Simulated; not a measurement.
# TeBr, PBE: a self-consistent calculation at fixed positions

Program: an electronic-structure code (development build), plane waves with its own PAW datasets. The system is an isolated atom, molecule or cluster in a periodic box.

## Input

Lengths are in Å, energies in eV and positions fractional. Keys for the starting density, mixing and convergence are left out.

```yaml
crystal:
  lattice:
    - [10.792123, 0.0, 0.0]
    - [0.0, 9.616201, 0.0]
    - [0.0, 0.0, 6.966587]
  atoms:
    - { symbol: Te, position: [0.154589, 0.215974, 0.910976] }
    - { symbol: Br, position: [0.414427, 0.003156, 0.817463] }
kpoints:
  mp_grid: { grid: [1, 1, 1], shift: [0.0, 0.0, 0.0] }
magnetization:
  spin_polarized: false
scf:
  occupations: { method: fermi_dirac }
  lower_state_search: "off"
hamiltonian:
  pseudopotentials: { kind: paw }
  xc: pbe
basis:
  ecutwfc: 420
```

## Result

- Free energy: -9760.1220 eV per cell, -4880.0610 eV per atom (its zero depends on the PAW datasets)
- Energy extrapolated to zero smearing: -9759.9614 eV per cell
- Valence electrons: 23
- k-points at the start of the run: 1
- Spin: not polarised

Electrons near each atom are the smooth valence density's integral over a sphere (radii in Å: Te 1.40, Br 1.40). The spheres may overlap, only waves up to 11 Å⁻¹ are summed, and the values aren't ionic charges.

| Atom | Electrons |
|---|---|
| Te 1 | 13.74 |
| Br 2 | 5.78 |

Long-wave Fourier components of the smooth valence density, as its integral over the cell times exp(-iG·r), in electrons:

| h k l | d, Å | Re | Im |
|---|---|---|---|
| 1 0 0 | 10.792 | 2.75 | -15.9 |
| 0 1 0 | 9.616 | 9.71 | -14.7 |
| 1 1 0 | 7.180 | -14.9 | -13.2 |
| 1 -1 0 | 7.180 | 8.02 | 2.03 |
| 0 0 1 | 6.967 | 14.3 | 12.9 |
| 1 0 1 | 5.853 | 12.9 | -10.9 |
| 1 0 -1 | 5.853 | -4.09 | -10.3 |
| 0 1 1 | 5.642 | 11.7 | -4.55 |
| 0 1 -1 | 5.642 | -2.35 | -17.5 |
| 2 0 0 | 5.396 | -2.29 | -7.46 |
| 1 1 1 | 5.000 | -2.01 | -17.4 |
| 1 1 -1 | 5.000 | -16.3 | -0.21 |
| 1 -1 1 | 5.000 | 8.17 | 5.25 |
| 1 -1 -1 | 5.000 | 8.27 | 0.57 |

This state isn't known to be the ground state.
